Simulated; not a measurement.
# Pd2Ru6, a composed functional: a self-consistent calculation at fixed positions

Program: an electronic-structure code (development build), plane waves with its own PAW datasets. The cell is a known structure type with other elements put in, then strained and with its atoms displaced. It was generated, and needn't be a real material.

## Input

Lengths are in Å, energies in eV and positions fractional. Keys for the starting density, mixing and convergence are left out.

```yaml
crystal:
  lattice:
    - [-3.002699, 2.994165, 3.28626]
    - [3.013551, -3.037708, 3.335421]
    - [2.979253, 3.014262, -3.325613]
  atoms:
    - { symbol: Pd, position: [0.753543, 0.269824, 0.543435] }
    - { symbol: Pd, position: [0.230793, 0.760962, 0.503305] }
    - { symbol: Ru, position: [0.777222, 0.786642, 0.037117] }
    - { symbol: Ru, position: [0.249163, 0.268481, 0.038561] }
    - { symbol: Ru, position: [0.806979, 0.75516, 0.543816] }
    - { symbol: Ru, position: [0.723916, 0.239998, 0.970879] }
    - { symbol: Ru, position: [0.293762, 0.269204, 0.526797] }
    - { symbol: Ru, position: [0.247229, 0.758499, 0.011171] }
kpoints:
  mp_grid: { grid: [4, 4, 4], shift: [0.0, 0.5, 0.5] }
magnetization:
  spin_polarized: false
scf:
  occupations: { method: cold, width: 0.0649 }
  lower_state_search: "off"
hamiltonian:
  pseudopotentials: { kind: paw }
  xc: { exchange: r2scan, correlation: pbe }
basis:
  ecutwfc: 500
```

## Result

- Free energy: -49305.6903 eV per cell, -6163.2113 eV per atom (its zero depends on the PAW datasets)
- Energy extrapolated to zero smearing: -49305.6915 eV per cell
- Valence electrons: 132
- k-points at the start of the run: 32
- Spin: not polarised

Electrons near each atom are the smooth valence density's integral over a sphere (radii in Å: Pd 1.40, Ru 1.40). The spheres may overlap, only waves up to 11 Å⁻¹ are summed, and the values aren't ionic charges.

| Atom | Electrons |
|---|---|
| Pd 1 | 17.64 |
| Pd 2 | 17.62 |
| Ru 3 | 15.15 |
| Ru 4 | 15.16 |
| Ru 5 | 15.24 |
| Ru 6 | 15.20 |
| Ru 7 | 15.22 |
| Ru 8 | 15.15 |

Long-wave Fourier components of the smooth valence density, as its integral over the cell times exp(-iG·r), in electrons:

| h k l | d, Å | Re | Im |
|---|---|---|---|
| 0 1 -1 | 4.479 | -0.62 | 0.41 |
| 0 1 0 | 4.450 | 0.95 | -0.08 |
| 1 0 -1 | 4.436 | 5.49 | 0.69 |
| 1 0 0 | 4.421 | 3.44 | -0.57 |
| 1 -1 0 | 4.259 | -4.63 | -9.89 |
| 0 0 1 | 4.226 | -3.89 | 5.15 |
| 1 1 -1 | 3.311 | -4.05 | -4.87 |
| 1 -1 1 | 3.004 | 6.05 | 2.96 |
| 1 -1 -1 | 2.996 | 2.04 | 12.7 |
| 0 2 -1 | 2.629 | 3.82 | 2.80 |
| 1 1 -2 | 2.615 | 3.62 | 0.22 |
| 2 0 -1 | 2.599 | 2.29 | -4.96 |
| 1 1 0 | 2.598 | 5.49 | 11.2 |
| 1 -2 1 | 2.507 | 7.28 | -0.62 |

This state isn't known to be the ground state.
